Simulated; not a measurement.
# NiBaTb2O5, PBE: a self-consistent calculation at fixed positions

Program: an electronic-structure code (development build), plane waves with its own PAW datasets. The cell matches entry 2002502 of the Crystallography Open Database, at 1.021 times its volume per atom.

## Input

Lengths are in Å, energies in eV and positions fractional. Keys for the starting density, mixing and convergence are left out.

```yaml
crystal:
  lattice:
    - [0.0, 5.840629, 0.0]
    - [3.8095, 0.0, 0.0]
    - [1.90475, 2.920314, -5.743453]
  atoms:
    - { symbol: Ni, position: [0.5, 0.5, 0.0] }
    - { symbol: Ba, position: [0.0, 0.0, 0.0] }
    - { symbol: Tb, position: [0.7028, 0.2028, 0.5944] }
    - { symbol: Tb, position: [0.2972, 0.7972, 0.4056] }
    - { symbol: O, position: [0.086, 0.325, 0.35] }
    - { symbol: O, position: [0.564, 0.325, 0.35] }
    - { symbol: O, position: [0.914, 0.675, 0.65] }
    - { symbol: O, position: [0.436, 0.675, 0.65] }
    - { symbol: O, position: [0.5, 0.0, 0.0] }
kpoints:
  mp_grid: { grid: [4, 5, 3], shift: [0.0, 0.5, 0.5] }
magnetization:
  spin_polarized: false
scf:
  occupations: { method: fermi_dirac }
  lower_state_search: "off"
hamiltonian:
  pseudopotentials: { kind: paw }
  xc: pbe
basis:
  ecutwfc: 420
```

## Result

- Free energy: -34512.0570 eV per cell, -3834.6730 eV per atom (its zero depends on the PAW datasets)
- Energy extrapolated to zero smearing: -34511.3407 eV per cell
- Valence electrons: 96
- k-points at the start of the run: 31
- Spin: not polarised

Electrons near each atom are the smooth valence density's integral over a sphere (radii in Å: Ni 1.38, Ba 1.40, Tb 1.40, O 0.95). The spheres may overlap, only waves up to 11 Å⁻¹ are summed, and the values aren't ionic charges.

| Atom | Electrons |
|---|---|
| Ni 1 | 17.74 |
| Ba 2 | 7.33 |
| Tb 3 | 17.25 |
| Tb 4 | 17.25 |
| O 5 | 5.65 |
| O 6 | 5.65 |
| O 7 | 5.65 |
| O 8 | 5.65 |
| O 9 | 5.72 |

Long-wave Fourier components of the smooth valence density, as its integral over the cell times exp(-iG·r), in electrons:

| h k l | d, Å | Re | Im |
|---|---|---|---|
| 0 0 1 | 5.744 | -10.9 | 0.00 |
| 1 0 0 | 5.206 | -25.0 | 0.00 |
| 1 0 1 | 5.206 | -25.0 | 0.00 |
| 0 1 0 | 3.616 | -6.52 | 0.00 |
| 0 1 1 | 3.616 | -6.52 | 0.00 |
| 1 0 -1 | 3.202 | 5.44 | 0.00 |
| 1 0 2 | 3.202 | 5.44 | 0.00 |
| 1 1 1 | 3.191 | -10.1 | 0.00 |
| 1 -1 0 | 3.191 | -10.1 | 0.00 |
| 2 0 1 | 2.920 | 26.0 | 0.00 |
| 0 0 2 | 2.872 | 23.7 | 0.00 |
| 1 1 0 | 2.789 | 29.3 | 0.00 |
| 1 1 2 | 2.789 | 29.3 | 0.00 |
| 1 -1 1 | 2.789 | 29.3 | 0.00 |

This state isn't known to be the ground state.
